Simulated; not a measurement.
# MnCl2, a composed functional: a self-consistent calculation at fixed positions

Program: an electronic-structure code (development build), plane waves with its own PAW datasets. The cell is a known structure type with other elements put in, at an estimated volume. It was generated, and needn't be a real material.

## Input

Lengths are in Å, energies in eV and positions fractional. Keys for the starting density, mixing and convergence are left out.

```yaml
crystal:
  lattice:
    - [3.68146594, 0.0, 0.0]
    - [-1.84073297, 3.18824339, 0.0]
    - [-1.84073297, 1.06274442, 5.96217413]
  atoms:
    - { symbol: Mn, position: [0.0, 0.0, 0.0], spin: 4.5 }
    - { symbol: Cl, position: [0.58833, 0.41167, 0.765] }
    - { symbol: Cl, position: [0.41167, 0.58833, 0.235] }
kpoints:
  mp_grid: { grid: [4, 4, 2], shift: [0, 0, 0] }
magnetization:
  spin_polarized: true
scf:
  occupations: { method: fermi_dirac, width: 0.0713 }
hamiltonian:
  pseudopotentials: { kind: paw }
  xc:
    exchange: hjs_pbesol
    correlation: pbesol
    exx: { coeff: 0.173, omega: 0.262 }
basis:
  ecutwfc: 420
```

## Result

The hybrid ran on the mesh above. Its free energy and density were then corrected to a 6×6×3 mesh, by adding the change that a PBEsol run showed between the two meshes.

- Free energy: -6008.2424 eV per cell, -2002.7475 eV per atom (its zero depends on the PAW datasets)
- Valence electrons: 29
- k-points at the start of the run: 14
- Spin: collinear
- Total spin moment of the cell: about 5.0 μB

Electrons near each atom are the smooth valence density's integral over a sphere (radii in Å: Mn 1.40, Cl 1.28). The spheres may overlap, only waves up to 11 Å⁻¹ are summed, and the values aren't ionic charges. The spin moments are the program's own, from other spheres that don't overlap.

| Atom | Electrons | Spin moment, μB |
|---|---|---|
| Mn 1 | 13.86 | 4.47 |
| Cl 2 | 6.25 | 0.09 |
| Cl 3 | 6.25 | 0.09 |

Long-wave Fourier components of the smooth valence density, as its integral over the cell times exp(-iG·r), in electrons:

| h k l | d, Å | Re | Im |
|---|---|---|---|
| 0 0 1 | 5.962 | 14.4 | 0.00 |
| 0 1 0 | 3.139 | 4.20 | 0.00 |
| 1 0 0 | 3.139 | 4.20 | 0.00 |
| 1 -1 -1 | 3.139 | 4.20 | 0.00 |
| 0 1 1 | 3.003 | 13.4 | 0.00 |
| 1 0 -1 | 3.003 | 13.4 | 0.00 |
| 1 -1 0 | 3.003 | 13.4 | 0.00 |
| 0 0 2 | 2.981 | 3.50 | 0.00 |
| 0 1 -1 | 2.596 | 6.00 | 0.00 |
| 1 0 1 | 2.596 | 6.00 | 0.00 |
| 1 -1 -2 | 2.596 | 6.00 | 0.00 |
| 0 1 2 | 2.380 | 13.2 | 0.00 |
| 1 0 -2 | 2.380 | 13.2 | 0.00 |
| 1 -1 1 | 2.380 | 13.2 | 0.00 |

This state isn't known to be the ground state.
